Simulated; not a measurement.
# Ce2C4B4, PBE: a self-consistent calculation at fixed positions

Program: an electronic-structure code (development build), plane waves with its own PAW datasets. The cell is strained, with displaced atoms. It was generated, and needn't be a real material.

## Input

Lengths are in Å, energies in eV and positions fractional. Keys for the starting density, mixing and convergence are left out.

```yaml
crystal:
  lattice:
    - [5.55063, -0.005659, 0.046098]
    - [-0.005659, 5.427533, -0.101084]
    - [0.032842, -0.072017, 3.865079]
  atoms:
    - { symbol: Ce, position: [0.993886, 0.980499, 0.001455] }
    - { symbol: Ce, position: [0.496016, 0.506166, 0.968882] }
    - { symbol: C, position: [0.170903, 0.659191, 0.454586] }
    - { symbol: C, position: [0.341393, 0.156924, 0.499619] }
    - { symbol: C, position: [0.833002, 0.339795, 0.498802] }
    - { symbol: C, position: [0.668744, 0.854497, 0.461501] }
    - { symbol: B, position: [0.36901, 0.870096, 0.518275] }
    - { symbol: B, position: [0.137936, 0.370459, 0.511914] }
    - { symbol: B, position: [0.625704, 0.144547, 0.496846] }
    - { symbol: B, position: [0.864971, 0.641016, 0.517615] }
kpoints:
  mp_grid: { grid: [3, 4, 5], shift: [0.5, 0.5, 0.5] }
magnetization:
  spin_polarized: false
scf:
  occupations: { method: fermi_dirac }
  lower_state_search: "off"
hamiltonian:
  pseudopotentials: { kind: paw }
  xc: pbe
basis:
  ecutwfc: 420
```

## Result

- Free energy: -14782.0465 eV per cell, -1478.2046 eV per atom (its zero depends on the PAW datasets)
- Energy extrapolated to zero smearing: -14781.8618 eV per cell
- Valence electrons: 52
- k-points at the start of the run: 30
- Spin: not polarised

Electrons near each atom are the smooth valence density's integral over a sphere (radii in Å: Ce 1.40, C 1.06, B 1.15). The spheres may overlap, only waves up to 11 Å⁻¹ are summed, and the values aren't ionic charges.

| Atom | Electrons |
|---|---|
| Ce 1 | 9.36 |
| Ce 2 | 9.38 |
| C 3 | 4.14 |
| C 4 | 4.23 |
| C 5 | 4.12 |
| C 6 | 4.16 |
| B 7 | 3.62 |
| B 8 | 3.48 |
| B 9 | 3.77 |
| B 10 | 3.46 |

Long-wave Fourier components of the smooth valence density, as its integral over the cell times exp(-iG·r), in electrons:

| h k l | d, Å | Re | Im |
|---|---|---|---|
| 1 0 0 | 5.550 | -0.39 | 0.12 |
| 0 1 0 | 5.425 | 0.20 | 1.24 |
| 1 -1 0 | 3.882 | 6.27 | -0.27 |
| 1 1 0 | 3.876 | 6.52 | 1.50 |
| 0 0 1 | 3.863 | -6.09 | 0.19 |
| 0 1 -1 | 3.203 | -1.02 | 2.26 |
| 1 0 1 | 3.196 | 0.45 | -0.99 |
| 1 0 -1 | 3.146 | 0.35 | 1.02 |
| 0 1 1 | 3.093 | 0.63 | 0.03 |
| 1 -1 1 | 2.792 | 13.2 | 1.17 |
| 2 0 0 | 2.775 | 2.86 | 0.74 |
| 1 1 -1 | 2.757 | 11.3 | -0.50 |
| 1 1 1 | 2.716 | 12.5 | 0.96 |
| 0 2 0 | 2.712 | 3.40 | 0.76 |

This state isn't known to be the ground state.
